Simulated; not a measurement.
# CH4, a composed functional: a self-consistent calculation at fixed positions

Program: an electronic-structure code (development build), plane waves with its own PAW datasets. The system is an isolated atom, molecule or cluster in a periodic box.

## Input

Lengths are in Å, energies in eV and positions fractional. Keys for the starting density, mixing and convergence are left out.

```yaml
crystal:
  lattice:
    - [12.543736, 0.0, 0.0]
    - [0.0, 12.127326, 0.0]
    - [0.0, 0.0, 12.43922]
  atoms:
    - { symbol: C, position: [0.486528005, 0.475275157, 0.515327492] }
    - { symbol: H, position: [0.430367271, 0.451579042, 0.566016704] }
    - { symbol: H, position: [0.491052345, 0.554855398, 0.518802222] }
    - { symbol: H, position: [0.569632729, 0.445860276, 0.534869768] }
    - { symbol: H, position: [0.477153039, 0.445144602, 0.433983296] }
kpoints:
  mp_grid: { grid: [1, 1, 1], shift: [0, 0, 0] }
magnetization:
  spin_polarized: false
scf:
  occupations: { method: gaussian, width: 0.0711 }
hamiltonian:
  pseudopotentials: { kind: paw }
  xc:
    exchange: pbe
    correlation: pbe
    exx: { coeff: 0.383, omega: 0.141 }
basis:
  ecutwfc: 420
```

## Result

- Free energy: -315.4543 eV per cell, -63.0909 eV per atom (its zero depends on the PAW datasets)
- Valence electrons: 8
- k-points at the start of the run: 1
- Spin: not polarised

Electrons near each atom are the smooth valence density's integral over a sphere (radii in Å: C 1.06, H 0.66). The spheres may overlap, only waves up to 11 Å⁻¹ are summed, and the values aren't ionic charges.

| Atom | Electrons |
|---|---|
| C 1 | 4.84 |
| H 2 | 1.01 |
| H 3 | 1.05 |
| H 4 | 0.83 |
| H 5 | 0.88 |

Long-wave Fourier components of the smooth valence density, as its integral over the cell times exp(-iG·r), in electrons:

| h k l | d, Å | Re | Im |
|---|---|---|---|
| 1 0 0 | 12.544 | -7.59 | -0.52 |
| 0 0 1 | 12.439 | -7.58 | 0.70 |
| 0 1 0 | 12.127 | -7.51 | -1.22 |
| 1 0 1 | 8.833 | 7.23 | -0.16 |
| 1 0 -1 | 8.833 | 7.14 | 1.11 |
| 1 1 0 | 8.719 | 7.06 | 1.63 |
| 1 -1 0 | 8.719 | 7.19 | -0.63 |
| 0 1 1 | 8.684 | 7.20 | 0.47 |
| 0 1 -1 | 8.684 | 7.04 | 1.79 |
| 1 1 1 | 7.140 | -6.81 | -0.91 |
| 1 1 -1 | 7.140 | -6.59 | -2.10 |
| 1 -1 1 | 7.140 | -6.79 | 1.20 |
| 1 -1 -1 | 7.140 | -6.83 | -0.01 |
| 2 0 0 | 6.272 | 6.47 | 0.96 |

This state isn't known to be the ground state.
